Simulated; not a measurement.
# Ge2LuZn2, a composed functional: a self-consistent calculation at fixed positions

Program: an electronic-structure code (development build), plane waves with its own PAW datasets. The cell is a known structure type with other elements put in, at an estimated volume. It was generated, and needn't be a real material.

## Input

Lengths are in Å, energies in eV and positions fractional. Keys for the starting density, mixing and convergence are left out.

```yaml
crystal:
  lattice:
    - [0.0, 4.160549, 0.0]
    - [4.160549, 0.0, 0.0]
    - [2.080275, 2.080275, -5.361278]
  atoms:
    - { symbol: Ge, position: [0.386, 0.386, 0.228] }
    - { symbol: Ge, position: [0.614, 0.614, 0.772] }
    - { symbol: Lu, position: [0.0, 0.0, 0.0] }
    - { symbol: Zn, position: [0.75, 0.25, 0.5] }
    - { symbol: Zn, position: [0.25, 0.75, 0.5] }
kpoints:
  mp_grid: { grid: [3, 3, 2], shift: [0, 0, 0] }
magnetization:
  spin_polarized: false
scf:
  occupations: { method: fermi_dirac }
hamiltonian:
  pseudopotentials: { kind: paw }
  xc: { preset: r2scan0, exx: 0.144 }
basis:
  ecutwfc: 500
```

## Result

The hybrid ran on the mesh above. Its free energy and density were then corrected to a 5×5×4 mesh, by adding the change that an r2SCAN run showed between the two meshes.

- Free energy: -29996.4573 eV per cell, -5999.2915 eV per atom (its zero depends on the PAW datasets)
- Valence electrons: 77
- k-points at the start of the run: 8
- Spin: not polarised

Electrons near each atom are the smooth valence density's integral over a sphere (radii in Å: Ge 1.40, Lu 1.40, Zn 1.40). The spheres may overlap, only waves up to 11 Å⁻¹ are summed, and the values aren't ionic charges.

| Atom | Electrons |
|---|---|
| Ge 1 | 13.27 |
| Ge 2 | 13.27 |
| Lu 3 | 22.72 |
| Zn 4 | 11.47 |
| Zn 5 | 11.47 |

Long-wave Fourier components of the smooth valence density, as its integral over the cell times exp(-iG·r), in electrons:

| h k l | d, Å | Re | Im |
|---|---|---|---|
| 0 0 1 | 5.361 | 3.91 | 0.00 |
| 0 1 0 | 3.879 | 2.79 | 0.00 |
| 0 1 1 | 3.879 | 2.77 | 0.00 |
| 1 0 0 | 3.879 | 2.79 | 0.00 |
| 1 0 1 | 3.879 | 2.77 | 0.00 |
| 1 1 1 | 2.942 | 19.3 | 0.00 |
| 1 -1 0 | 2.942 | 19.3 | 0.00 |
| 0 1 2 | 2.711 | 26.1 | 0.00 |
| 0 1 -1 | 2.711 | 26.1 | 0.00 |
| 1 0 2 | 2.711 | 26.1 | 0.00 |
| 1 0 -1 | 2.711 | 26.1 | 0.00 |
| 0 0 2 | 2.681 | 14.2 | 0.00 |
| 1 1 0 | 2.579 | 33.4 | 0.00 |
| 1 1 2 | 2.579 | 33.4 | 0.00 |

This state isn't known to be the ground state.
